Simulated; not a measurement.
# KZn4As3, PBEsol with spin-orbit coupling: a self-consistent calculation at fixed positions

Program: an electronic-structure code (development build), plane waves with its own PAW datasets. The cell is a known structure type with other elements put in, at an estimated volume, with no exact symmetry. It was generated, and needn't be a real material.

## Input

Lengths are in Å, energies in eV and positions fractional. Keys for the starting density, mixing and convergence are left out.

```yaml
crystal:
  lattice:
    - [3.98612456, 0.02277358, -0.00486535]
    - [0.02277358, 4.01293114, -0.00845937]
    - [-0.01230684, -0.02139884, 10.25652393]
  atoms:
    - { symbol: K, position: [0.994913, 0.060782, 0.508583] }
    - { symbol: Zn, position: [0.949213, 0.545649, 0.135622] }
    - { symbol: Zn, position: [0.524953, 0.985775, 0.150357] }
    - { symbol: Zn, position: [0.001615, 0.526002, 0.839688] }
    - { symbol: Zn, position: [0.562854, 0.029108, 0.847188] }
    - { symbol: As, position: [0.529387, 0.481268, 0.27413] }
    - { symbol: As, position: [0.493678, 0.516515, 0.714874] }
    - { symbol: As, position: [0.976977, 0.951982, 0.003105] }
kpoints:
  mp_grid: { grid: [5, 5, 2], shift: [0.0, 0.0, 0.5] }
magnetization:
  noncollinear: true
  spin_orbit: true
scf:
  occupations: { method: fermi_dirac }
hamiltonian:
  pseudopotentials: { kind: paw_fr }
  xc: pbesol
basis:
  ecutwfc: 420
```

## Result

- Free energy: -29079.7464 eV per cell, -3634.9683 eV per atom (its zero depends on the PAW datasets)
- Energy extrapolated to zero smearing: -29079.7433 eV per cell
- Valence electrons: 102
- k-points at the start of the run: 25
- Spin: spinor wavefunctions, with every site's spin moment under 0.01 μB

Electrons near each atom are the smooth valence density's integral over a sphere (radii in Å: K 1.40, Zn 1.40, As 1.40). The spheres may overlap, only waves up to 11 Å⁻¹ are summed, and the values aren't ionic charges.

| Atom | Electrons |
|---|---|
| K 1 | 7.82 |
| Zn 2 | 11.84 |
| Zn 3 | 11.65 |
| Zn 4 | 11.58 |
| Zn 5 | 11.55 |
| As 6 | 14.32 |
| As 7 | 14.29 |
| As 8 | 14.63 |

Long-wave Fourier components of the smooth valence density, as its integral over the cell times exp(-iG·r), in electrons:

| h k l | d, Å | Re | Im |
|---|---|---|---|
| 0 0 1 | 10.256 | 27.8 | 1.13 |
| 0 0 2 | 5.128 | -16.9 | -3.93 |
| 0 1 0 | 4.013 | -6.29 | 4.43 |
| 1 0 0 | 3.986 | -5.30 | 11.7 |
| 0 1 -1 | 3.742 | 9.11 | 8.52 |
| 0 1 1 | 3.732 | 10.0 | 6.84 |
| 1 0 -1 | 3.718 | 7.02 | 4.34 |
| 1 0 1 | 3.712 | 13.2 | 7.74 |
| 0 0 3 | 3.419 | -16.7 | -2.81 |
| 0 1 -2 | 3.167 | 29.2 | -0.02 |
| 0 1 2 | 3.154 | 37.3 | 1.46 |
| 1 0 -2 | 3.151 | 35.0 | -2.40 |
| 1 0 2 | 3.143 | 35.5 | -0.93 |
| 1 1 0 | 2.844 | 1.55 | 7.50 |

This state isn't known to be the ground state.
